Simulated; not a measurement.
# SnC5O5, r2SCAN: a self-consistent calculation at fixed positions

Program: an electronic-structure code (development build), plane waves with its own PAW datasets. The system is an isolated atom, molecule or cluster in a periodic box.

## Input

Lengths are in Å, energies in eV and positions fractional. Keys for the starting density, mixing and convergence are left out.

```yaml
crystal:
  lattice:
    - [14.565631, 0.0, 0.0]
    - [0.0, 15.390065, 0.0]
    - [0.0, 0.0, 15.542297]
  atoms:
    - { symbol: Sn, position: [0.52283897, 0.497526201, 0.505936408] }
    - { symbol: C, position: [0.56571149, 0.437409072, 0.392178546] }
    - { symbol: O, position: [0.585589858, 0.410675187, 0.327962295] }
    - { symbol: C, position: [0.60758089, 0.488570855, 0.612557984] }
    - { symbol: O, position: [0.650046925, 0.483846546, 0.672037705] }
    - { symbol: C, position: [0.412194665, 0.573833847, 0.505513761] }
    - { symbol: O, position: [0.349953075, 0.611673531, 0.50772604] }
    - { symbol: C, position: [0.448275673, 0.393427042, 0.535781697] }
    - { symbol: O, position: [0.415425244, 0.331206363, 0.554363557] }
    - { symbol: C, position: [0.605264177, 0.602774637, 0.465129386] }
    - { symbol: O, position: [0.64471608, 0.668793637, 0.448361034] }
kpoints:
  mp_grid: { grid: [1, 1, 1], shift: [0.0, 0.0, 0.0] }
magnetization:
  spin_polarized: false
scf:
  occupations: { method: fermi_dirac }
  lower_state_search: "off"
hamiltonian:
  pseudopotentials: { kind: paw }
  xc: r2scan
basis:
  ecutwfc: 500
```

## Result

- Free energy: -10121.6552 eV per cell, -920.1505 eV per atom (its zero depends on the PAW datasets)
- Energy extrapolated to zero smearing: -10121.4242 eV per cell
- Valence electrons: 64
- k-points at the start of the run: 1
- Spin: not polarised

Electrons near each atom are the smooth valence density's integral over a sphere (radii in Å: Sn 1.40, C 1.06, O 0.95). The spheres may overlap, only waves up to 11 Å⁻¹ are summed, and the values aren't ionic charges.

| Atom | Electrons |
|---|---|
| Sn 1 | 12.95 |
| C 2 | 5.04 |
| O 3 | 6.05 |
| C 4 | 5.07 |
| O 5 | 6.06 |
| C 6 | 5.32 |
| O 7 | 6.14 |
| C 8 | 5.16 |
| O 9 | 6.07 |
| C 10 | 4.62 |
| O 11 | 5.90 |

Long-wave Fourier components of the smooth valence density, as its integral over the cell times exp(-iG·r), in electrons:

| h k l | d, Å | Re | Im |
|---|---|---|---|
| 0 0 1 | 15.542 | -53.8 | 1.11 |
| 0 1 0 | 15.390 | -51.9 | -0.20 |
| 1 0 0 | 14.566 | -50.8 | 9.77 |
| 0 1 1 | 10.936 | 44.2 | -4.10 |
| 0 1 -1 | 10.936 | 41.8 | -0.32 |
| 1 0 1 | 10.628 | 44.5 | -4.24 |
| 1 0 -1 | 10.628 | 41.8 | -4.68 |
| 1 1 0 | 10.579 | 39.7 | -6.45 |
| 1 -1 0 | 10.579 | 43.8 | -12.0 |
| 1 1 1 | 8.745 | -32.1 | 3.35 |
| 1 1 -1 | 8.745 | -32.4 | 3.89 |
| 1 -1 1 | 8.745 | -36.9 | 5.78 |
| 1 -1 -1 | 8.745 | -39.0 | 4.34 |
| 0 0 2 | 7.771 | 32.3 | -1.94 |

This state isn't known to be the ground state.
